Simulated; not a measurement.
# Na4HfZrSe6, PBE: a self-consistent calculation at fixed positions

Program: an electronic-structure code (development build), plane waves with its own PAW datasets. The cell is a crystal's, with a point defect. It was generated, and needn't be a real material.

## Input

Lengths are in Å, energies in eV and positions fractional. Keys for the starting density, mixing and convergence are left out.

```yaml
crystal:
  lattice:
    - [7.193108, -0.204765, 0.076563]
    - [3.774116, -6.059438, 0.109771]
    - [2.354522, 0.012593, -6.867347]
  atoms:
    - { symbol: Na, position: [0.004714, 0.99539, 1.2e-05] }
    - { symbol: Na, position: [0.174434, 0.694436, 0.484341] }
    - { symbol: Na, position: [0.878053, 0.305158, 0.522144] }
    - { symbol: Hf, position: [0.69826, 0.644275, 0.994392] }
    - { symbol: Zr, position: [0.317021, 0.340248, 0.003635] }
    - { symbol: Na, position: [0.502718, 0.984809, 0.524355] }
    - { symbol: Se, position: [0.931624, 0.619142, 0.21941] }
    - { symbol: Se, position: [0.389144, 0.675794, 0.792591] }
    - { symbol: Se, position: [0.054108, 0.38754, 0.755153] }
    - { symbol: Se, position: [0.567283, 0.329916, 0.224432] }
    - { symbol: Se, position: [0.297816, 0.990195, 0.21322] }
    - { symbol: Se, position: [0.6984, 0.005476, 0.771782] }
kpoints:
  mp_grid: { grid: [3, 3, 3], shift: [0.5, 0.5, 0.0] }
magnetization:
  spin_polarized: false
scf:
  occupations: { method: fermi_dirac }
  lower_state_search: "off"
hamiltonian:
  pseudopotentials: { kind: paw }
  xc: pbe
basis:
  ecutwfc: 420
```

## Result

- Free energy: -58679.8919 eV per cell, -4889.9910 eV per atom (its zero depends on the PAW datasets)
- Energy extrapolated to zero smearing: -58679.8916 eV per cell
- Valence electrons: 170
- k-points at the start of the run: 14
- Spin: not polarised

Electrons near each atom are the smooth valence density's integral over a sphere (radii in Å: Na 1.40, Hf 1.40, Zr 1.40, Se 1.40). The spheres may overlap, only waves up to 11 Å⁻¹ are summed, and the values aren't ionic charges.

| Atom | Electrons |
|---|---|
| Na 1 | 8.38 |
| Na 2 | 8.24 |
| Na 3 | 8.26 |
| Hf 4 | 23.83 |
| Zr 5 | 9.88 |
| Na 6 | 8.29 |
| Se 7 | 15.21 |
| Se 8 | 15.06 |
| Se 9 | 15.22 |
| Se 10 | 15.04 |
| Se 11 | 15.12 |
| Se 12 | 15.10 |

Long-wave Fourier components of the smooth valence density, as its integral over the cell times exp(-iG·r), in electrons:

| h k l | d, Å | Re | Im |
|---|---|---|---|
| 0 0 1 | 6.891 | 32.5 | 2.39 |
| 1 1 0 | 6.082 | -19.0 | -11.1 |
| 0 1 0 | 5.948 | -14.8 | 12.0 |
| 1 0 0 | 5.763 | -8.13 | 8.97 |
| 1 1 1 | 5.326 | -10.2 | -10.7 |
| 1 0 1 | 5.184 | -11.7 | 13.8 |
| 0 1 -1 | 4.555 | -8.64 | 11.1 |
| 0 1 1 | 4.452 | -15.5 | 12.9 |
| 1 1 -1 | 4.051 | -6.83 | -8.36 |
| 1 0 -1 | 3.918 | -3.01 | 10.1 |
| 2 1 1 | 3.529 | 13.6 | 1.29 |
| 1 2 0 | 3.525 | 19.8 | 2.84 |
| 0 0 2 | 3.445 | -13.8 | -5.15 |
| 1 1 2 | 3.418 | -0.63 | -6.03 |

This state isn't known to be the ground state.
